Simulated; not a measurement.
# Pt8Ba8, r2SCAN: a self-consistent calculation at fixed positions

Program: an electronic-structure code (development build), plane waves with its own PAW datasets. The cell is a slab in vacuum. It was generated, and needn't be a real material.

## Input

Lengths are in Å, energies in eV and positions fractional. Keys for the starting density, mixing and convergence are left out.

```yaml
crystal:
  lattice:
    - [5.063583, 0.0, 0.0]
    - [2.58546, 4.423921, 0.0]
    - [0.0, 0.0, 34.103375]
  atoms:
    - { symbol: Pt, position: [0.004415, 0.996868, 0.058654] }
    - { symbol: Pt, position: [0.984714, 0.99384, 0.216186] }
    - { symbol: Pt, position: [0.979459, 0.977848, 0.371679] }
    - { symbol: Pt, position: [0.962574, 0.00054, 0.532072] }
    - { symbol: Pt, position: [0.989264, 0.97542, 0.138534] }
    - { symbol: Pt, position: [0.947144, 0.006004, 0.295296] }
    - { symbol: Pt, position: [0.945558, 0.985256, 0.451655] }
    - { symbol: Pt, position: [0.951902, 0.969593, 0.609987] }
    - { symbol: Ba, position: [0.320435, 0.330616, 0.098322] }
    - { symbol: Ba, position: [0.29978, 0.330909, 0.255395] }
    - { symbol: Ba, position: [0.329815, 0.304579, 0.411873] }
    - { symbol: Ba, position: [0.300373, 0.313703, 0.571851] }
    - { symbol: Ba, position: [0.68603, 0.668654, 0.01997] }
    - { symbol: Ba, position: [0.642547, 0.672923, 0.175208] }
    - { symbol: Ba, position: [0.631062, 0.67817, 0.33255] }
    - { symbol: Ba, position: [0.648575, 0.646005, 0.495109] }
kpoints:
  mp_grid: { grid: [4, 4, 1], shift: [0.5, 0.0, 0.0] }
magnetization:
  spin_polarized: false
scf:
  occupations: { method: fermi_dirac }
  lower_state_search: "off"
hamiltonian:
  pseudopotentials: { kind: paw }
  xc: r2scan
basis:
  ecutwfc: 500
```

## Result

- Free energy: -148021.4278 eV per cell, -9251.3392 eV per atom (its zero depends on the PAW datasets)
- Energy extrapolated to zero smearing: -148021.3438 eV per cell
- Valence electrons: 224
- k-points at the start of the run: 8
- Spin: not polarised

Electrons near each atom are the smooth valence density's integral over a sphere (radii in Å: Pt 1.40, Ba 1.40). The spheres may overlap, only waves up to 11 Å⁻¹ are summed, and the values aren't ionic charges.

| Atom | Electrons |
|---|---|
| Pt 1 | 16.99 |
| Pt 2 | 17.05 |
| Pt 3 | 17.06 |
| Pt 4 | 17.04 |
| Pt 5 | 17.06 |
| Pt 6 | 17.08 |
| Pt 7 | 17.01 |
| Pt 8 | 16.90 |
| Ba 9 | 7.42 |
| Ba 10 | 7.41 |
| Ba 11 | 7.41 |
| Ba 12 | 7.39 |
| Ba 13 | 7.35 |
| Ba 14 | 7.42 |
| Ba 15 | 7.42 |
| Ba 16 | 7.41 |

Long-wave Fourier components of the smooth valence density, as the integral over the cell of the density times exp(-iG·r), in electrons:

| h k l | d, Å | Re | Im |
|---|---|---|---|
| 0 0 1 | 34.103 | -44.0 | -93.6 |
| 0 0 2 | 17.052 | 24.6 | -32.4 |
| 0 0 3 | 11.368 | -11.2 | -1.63 |
| 0 0 4 | 8.526 | -7.20 | -28.2 |
| 0 0 5 | 6.821 | 7.50 | -4.41 |
| 0 0 6 | 5.684 | -9.33 | -4.86 |
| 0 0 7 | 4.872 | -1.49 | -16.0 |
| 0 1 0 | 4.424 | 92.5 | 7.46 |
| 1 1 0 | 4.418 | 84.5 | 25.2 |
| 0 1 1 | 4.387 | -21.1 | -34.0 |
| 0 1 -1 | 4.387 | -27.6 | 39.5 |
| 1 1 1 | 4.381 | -15.6 | -52.9 |
| 1 1 -1 | 4.381 | -26.2 | 17.8 |
| 1 0 0 | 4.372 | 89.2 | 18.1 |

This state isn't known to be the ground state.
